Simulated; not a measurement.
# Pt3Eu, PBE +U: a self-consistent calculation at fixed positions

Program: an electronic-structure code (development build), plane waves with its own PAW datasets. The cell is a known structure type with other elements put in, then strained and with its atoms displaced. It was generated, and needn't be a real material.

## Input

Lengths are in Å, energies in eV and positions fractional. Keys for the starting density, mixing and convergence are left out.

```yaml
crystal:
  lattice:
    - [4.456164, -0.05632, -0.161458]
    - [-0.05632, 4.383568, 0.014754]
    - [-0.161458, 0.014754, 4.463957]
  atoms:
    - { symbol: Pt, position: [0.02596, 0.473738, 0.492385] }
    - { symbol: Pt, position: [0.503913, 0.012007, 0.514735] }
    - { symbol: Pt, position: [0.508639, 0.471724, 0.007507] }
    - { symbol: Eu, position: [0.981297, 0.031624, 0.00632] }
kpoints:
  mp_grid: { grid: [4, 4, 4], shift: [0.5, 0.0, 0.5] }
magnetization:
  spin_polarized: true
scf:
  occupations: { method: fermi_dirac, width: 0.111 }
hamiltonian:
  pseudopotentials: { kind: paw }
  xc: pbe
  hubbard:
    projectors: all-electron-ortho-atomic
    sites: [{ species: Eu, l: f, u_eff: 4.63 }]
basis:
  ecutwfc: 420
```

## Result

- Free energy: -46336.2627 eV per cell, -11584.0657 eV per atom (its zero depends on the PAW datasets)
- Energy extrapolated to zero smearing: -46336.1502 eV per cell
- Valence electrons: 71
- k-points at the start of the run: 32
- Spin: collinear
- Total spin moment of the cell: about 6.5 μB

Electrons near each atom are the smooth valence density's integral over a sphere (radii in Å: Pt 1.40, Eu 1.40). The spheres may overlap, only waves up to 11 Å⁻¹ are summed, and the values aren't ionic charges. The spin moments are the program's own, from other spheres that don't overlap.

| Atom | Electrons | Spin moment, μB |
|---|---|---|
| Pt 1 | 16.73 | -0.07 |
| Pt 2 | 16.71 | -0.05 |
| Pt 3 | 16.73 | -0.07 |
| Eu 4 | 14.81 | 6.47 |

Eigenvalues of the Hubbard occupation matrices (spin up; spin down):

- Eu 4 4f: 0.53 1.00 1.00 1.00 1.00 1.00 1.00; 0.00 0.00 0.00 0.00 0.00 0.00 0.01

Long-wave Fourier components of the smooth valence density, as its integral over the cell times exp(-iG·r), in electrons:

| h k l | d, Å | Re | Im |
|---|---|---|---|
| 0 0 1 | 4.455 | -1.46 | -0.54 |
| 1 0 0 | 4.446 | -1.76 | 0.32 |
| 0 1 0 | 4.383 | -1.39 | -8.38 |
| 1 0 -1 | 3.267 | -1.21 | 4.96 |
| 1 -1 0 | 3.161 | -1.46 | 3.63 |
| 0 1 1 | 3.132 | -1.55 | 0.42 |
| 0 1 -1 | 3.116 | -1.17 | -2.99 |
| 1 1 0 | 3.083 | -1.31 | 1.64 |
| 1 0 1 | 3.039 | -1.23 | 1.84 |
| 1 -1 -1 | 2.648 | 35.6 | -0.93 |
| 1 1 -1 | 2.592 | 36.0 | 0.75 |
| 1 -1 1 | 2.514 | 33.9 | -3.14 |
| 1 1 1 | 2.482 | 34.1 | -1.51 |
| 0 0 2 | 2.228 | 29.5 | -1.95 |

This state isn't known to be the ground state.
